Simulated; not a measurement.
# YbBAu3, a composed functional: a self-consistent calculation at fixed positions

Program: an electronic-structure code (development build), plane waves with its own PAW datasets. The cell is a known structure type with other elements put in, at an estimated volume. It was generated, and needn't be a real material.

## Input

Lengths are in Å, energies in eV and positions fractional. Keys for the starting density, mixing and convergence are left out.

```yaml
crystal:
  lattice:
    - [4.30706, 0.0, 0.0]
    - [0.0, 4.30706, 0.0]
    - [0.0, 0.0, 4.30706]
  atoms:
    - { symbol: Yb, position: [0.0, 0.0, 0.0] }
    - { symbol: B, position: [0.5, 0.5, 0.5] }
    - { symbol: Au, position: [0.0, 0.5, 0.5] }
    - { symbol: Au, position: [0.5, 0.0, 0.5] }
    - { symbol: Au, position: [0.5, 0.5, 0.0] }
kpoints:
  mp_grid: { grid: [4, 4, 4], shift: [0.5, 0.5, 0.5] }
magnetization:
  spin_polarized: false
scf:
  occupations: { method: fermi_dirac }
  lower_state_search: "off"
hamiltonian:
  pseudopotentials: { kind: paw }
  xc: { exchange: { rpw86: 0.63, pbe: 0.37 }, correlation: lyp }
basis:
  ecutwfc: 420
```

## Result

- Free energy: -53540.1804 eV per cell, -10708.0361 eV per atom (its zero depends on the PAW datasets)
- Energy extrapolated to zero smearing: -53540.0951 eV per cell
- Valence electrons: 84
- k-points at the start of the run: 4
- Spin: not polarised

Electrons near each atom are the smooth valence density's integral over a sphere (radii in Å: Yb 1.40, B 1.15, Au 1.40). The spheres may overlap, only waves up to 11 Å⁻¹ are summed, and the values aren't ionic charges.

| Atom | Electrons |
|---|---|
| Yb 1 | 22.15 |
| B 2 | 3.36 |
| Au 3 | 18.17 |
| Au 4 | 18.17 |
| Au 5 | 18.17 |

Long-wave Fourier components of the smooth valence density, as its integral over the cell times exp(-iG·r), in electrons:

| h k l | d, Å | Re | Im |
|---|---|---|---|
| 0 0 1 | 4.307 | 2.53 | 0.00 |
| 0 1 0 | 4.307 | 2.53 | 0.00 |
| 1 0 0 | 4.307 | 2.53 | 0.00 |
| 0 1 1 | 3.046 | 6.15 | 0.00 |
| 0 1 -1 | 3.046 | 6.15 | 0.00 |
| 1 0 1 | 3.046 | 6.15 | 0.00 |
| 1 0 -1 | 3.046 | 6.15 | 0.00 |
| 1 1 0 | 3.046 | 6.15 | 0.00 |
| 1 -1 0 | 3.046 | 6.15 | 0.00 |
| 1 1 1 | 2.487 | 42.4 | 0.00 |
| 1 1 -1 | 2.487 | 42.4 | 0.00 |
| 1 -1 1 | 2.487 | 42.4 | 0.00 |
| 1 -1 -1 | 2.487 | 42.4 | 0.00 |
| 0 0 2 | 2.154 | 37.2 | 0.00 |

This state isn't known to be the ground state.
